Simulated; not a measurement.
# BF2O2H2, a composed functional: a self-consistent calculation at fixed positions

Program: an electronic-structure code (development build), plane waves with its own PAW datasets. The system is an isolated atom, molecule or cluster in a periodic box.

## Input

Lengths are in Å, energies in eV and positions fractional. Keys for the starting density, mixing and convergence are left out.

```yaml
crystal:
  lattice:
    - [10.862287, 0.0, 0.0]
    - [0.0, 10.86638, 0.0]
    - [0.0, 0.0, 10.877392]
  atoms:
    - { symbol: B, position: [0.492238673, 0.501751273, 0.554321734] }
    - { symbol: F, position: [0.381148744, 0.572983151, 0.564676249] }
    - { symbol: F, position: [0.447420976, 0.381005176, 0.598118227] }
    - { symbol: O, position: [0.584801002, 0.537475175, 0.619380536] }
    - { symbol: H, position: [0.618851256, 0.618994824, 0.598639533] }
    - { symbol: O, position: [0.511846857, 0.48099779, 0.427041367] }
    - { symbol: H, position: [0.463131738, 0.54332541, 0.380619464] }
kpoints:
  mp_grid: { grid: [1, 1, 1], shift: [0.0, 0.0, 0.0] }
magnetization:
  spin_polarized: false
scf:
  occupations: { method: gaussian, width: 0.0144 }
  lower_state_search: "off"
hamiltonian:
  pseudopotentials: { kind: paw }
  xc:
    exchange: { pbe: { weight: 1.0, kappa: 0.456, mu: 0.2257 } }
    correlation: { pbe: { weight: 1.0, beta: 0.0462 } }
total_charge: -1
basis:
  ecutwfc: 420
```

## Result

- Free energy: -2941.3157 eV per cell, -420.1880 eV per atom (its zero depends on the PAW datasets)
- Energy extrapolated to zero smearing: -2941.3157 eV per cell
- Valence electrons: 32
- k-points at the start of the run: 1
- Spin: not polarised

Electrons near each atom are the smooth valence density's integral over a sphere (radii in Å: B 1.15, F 0.96, O 0.95, H 0.66). The spheres may overlap, only waves up to 11 Å⁻¹ are summed, and the values aren't ionic charges.

| Atom | Electrons |
|---|---|
| B 1 | 6.05 |
| F 2 | 6.81 |
| F 3 | 6.78 |
| O 4 | 6.08 |
| H 5 | 1.00 |
| O 6 | 5.96 |
| H 7 | 0.99 |

Long-wave Fourier components of the smooth valence density, as its integral over the cell times exp(-iG·r), in electrons:

| h k l | d, Å | Re | Im |
|---|---|---|---|
| 0 0 1 | 10.877 | -26.2 | 9.23 |
| 0 1 0 | 10.866 | -27.9 | -0.32 |
| 1 0 0 | 10.862 | -27.5 | -3.35 |
| 0 1 1 | 7.688 | 22.9 | -7.27 |
| 0 1 -1 | 7.688 | 22.8 | 7.52 |
| 1 0 1 | 7.686 | 23.5 | -3.90 |
| 1 0 -1 | 7.686 | 21.6 | 10.8 |
| 1 1 0 | 7.682 | 23.6 | 3.57 |
| 1 -1 0 | 7.682 | 24.4 | 1.14 |
| 1 1 1 | 6.275 | -20.7 | 1.55 |
| 1 1 -1 | 6.275 | -18.7 | -8.46 |
| 1 -1 1 | 6.275 | -19.8 | 4.86 |
| 1 -1 -1 | 6.275 | -19.6 | -8.16 |
| 0 0 2 | 5.439 | 12.5 | -13.5 |

This state isn't known to be the ground state.
